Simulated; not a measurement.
# CSH3F, r2SCAN: a self-consistent calculation at fixed positions

Program: an electronic-structure code (development build), plane waves with its own PAW datasets. The system is an isolated atom, molecule or cluster in a periodic box.

## Input

Lengths are in Å, energies in eV and positions fractional. Keys for the starting density, mixing and convergence are left out.

```yaml
crystal:
  lattice:
    - [12.160797, 0.0, 0.0]
    - [0.0, 12.077808, 0.0]
    - [0.0, 0.0, 13.187048]
  atoms:
    - { symbol: C, position: [0.507731325, 0.51950856, 0.5433863] }
    - { symbol: S, position: [0.473221906, 0.410604187, 0.454896519] }
    - { symbol: H, position: [0.486592172, 0.501031794, 0.623934137] }
    - { symbol: H, position: [0.467038497, 0.589395813, 0.517165981] }
    - { symbol: H, position: [0.592197909, 0.548378669, 0.549756981] }
    - { symbol: F, position: [0.407802091, 0.479065834, 0.376065863] }
kpoints:
  mp_grid: { grid: [1, 1, 1], shift: [0.0, 0.0, 0.0] }
magnetization:
  spin_polarized: false
scf:
  occupations: { method: methfessel_paxton, width: 0.022 }
  lower_state_search: "off"
hamiltonian:
  pseudopotentials: { kind: paw }
  xc: r2scan
basis:
  ecutwfc: 500
```

## Result

- Free energy: -2013.8826 eV per cell, -335.6471 eV per atom (its zero depends on the PAW datasets)
- Energy extrapolated to zero smearing: -2013.8826 eV per cell
- Valence electrons: 20
- k-points at the start of the run: 1
- Spin: not polarised

Electrons near each atom are the smooth valence density's integral over a sphere (radii in Å: C 1.06, S 1.32, H 0.66, F 0.96). The spheres may overlap, only waves up to 11 Å⁻¹ are summed, and the values aren't ionic charges.

| Atom | Electrons |
|---|---|
| C 1 | 4.56 |
| S 2 | 6.32 |
| H 3 | 0.84 |
| H 4 | 0.94 |
| H 5 | 0.88 |
| F 6 | 6.85 |

Long-wave Fourier components of the smooth valence density, as its integral over the cell times exp(-iG·r), in electrons:

| h k l | d, Å | Re | Im |
|---|---|---|---|
| 0 0 1 | 13.187 | -16.7 | -4.42 |
| 1 0 0 | 12.161 | -17.9 | -4.33 |
| 0 1 0 | 12.078 | -18.2 | -2.73 |
| 1 0 1 | 8.940 | 12.1 | 6.69 |
| 1 0 -1 | 8.940 | 18.1 | -0.41 |
| 0 1 1 | 8.907 | 13.4 | 6.35 |
| 0 1 -1 | 8.907 | 16.8 | -1.79 |
| 1 1 0 | 8.569 | 15.2 | 6.48 |
| 1 -1 0 | 8.569 | 17.3 | 1.61 |
| 1 1 1 | 7.186 | -8.36 | -7.77 |
| 1 1 -1 | 7.186 | -17.1 | -2.10 |
| 1 -1 1 | 7.186 | -13.1 | -4.48 |
| 1 -1 -1 | 7.186 | -15.8 | 2.79 |
| 0 0 2 | 6.593 | 8.97 | 5.91 |

This state isn't known to be the ground state.
